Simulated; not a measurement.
# Zn2Cl4, r2SCAN: a self-consistent calculation at fixed positions

Program: an electronic-structure code (development build), plane waves with its own PAW datasets. The cell is strained, with displaced atoms. It was generated, and needn't be a real material.

## Input

Lengths are in Å, energies in eV and positions fractional. Keys for the starting density, mixing and convergence are left out.

```yaml
crystal:
  lattice:
    - [3.691359, 0.001778, -0.001762]
    - [0.001778, 3.680939, 0.003885]
    - [-0.005081, 0.011202, 10.602889]
  atoms:
    - { symbol: Zn, position: [0.990833, 0.948319, 0.991439] }
    - { symbol: Zn, position: [0.480337, 0.432624, 0.480287] }
    - { symbol: Cl, position: [0.989354, 0.572059, 0.139952] }
    - { symbol: Cl, position: [0.026054, 0.553433, 0.636137] }
    - { symbol: Cl, position: [0.461035, 0.980037, 0.388168] }
    - { symbol: Cl, position: [0.567094, 0.931819, 0.885136] }
kpoints:
  mp_grid: { grid: [5, 5, 2], shift: [0.5, 0.5, 0.0] }
magnetization:
  spin_polarized: false
scf:
  occupations: { method: cold, width: 0.1075 }
  lower_state_search: "off"
hamiltonian:
  pseudopotentials: { kind: paw }
  xc: r2scan
basis:
  ecutwfc: 500
```

## Result

- Free energy: -10991.5713 eV per cell, -1831.9286 eV per atom (its zero depends on the PAW datasets)
- Energy extrapolated to zero smearing: -10991.5713 eV per cell
- Valence electrons: 52
- k-points at the start of the run: 26
- Spin: not polarised

Electrons near each atom are the smooth valence density's integral over a sphere (radii in Å: Zn 1.40, Cl 1.28). The spheres may overlap, only waves up to 11 Å⁻¹ are summed, and the values aren't ionic charges.

| Atom | Electrons |
|---|---|
| Zn 1 | 11.87 |
| Zn 2 | 11.69 |
| Cl 3 | 6.30 |
| Cl 4 | 6.20 |
| Cl 5 | 6.50 |
| Cl 6 | 6.47 |

Long-wave Fourier components of the smooth valence density, as the integral over the cell of the density times exp(-iG·r), in electrons:

| h k l | d, Å | Re | Im |
|---|---|---|---|
| 0 0 1 | 10.603 | -0.14 | -0.78 |
| 0 0 2 | 5.301 | 20.0 | 3.43 |
| 1 0 0 | 3.691 | 0.53 | -0.24 |
| 0 1 0 | 3.681 | 0.60 | 4.98 |
| 0 0 3 | 3.534 | 0.13 | -1.68 |
| 1 0 -1 | 3.487 | 19.1 | 2.81 |
| 1 0 1 | 3.485 | 16.6 | 6.00 |
| 0 1 1 | 3.480 | 15.4 | 8.95 |
| 0 1 -1 | 3.475 | 17.3 | 6.55 |
| 1 0 -2 | 3.031 | -1.07 | 14.4 |
| 1 0 2 | 3.028 | -2.68 | -15.2 |
| 0 1 2 | 3.027 | 3.96 | 11.4 |
| 0 1 -2 | 3.021 | 1.13 | -12.9 |
| 0 0 4 | 2.651 | 3.64 | 8.97 |

This state isn't known to be the ground state.
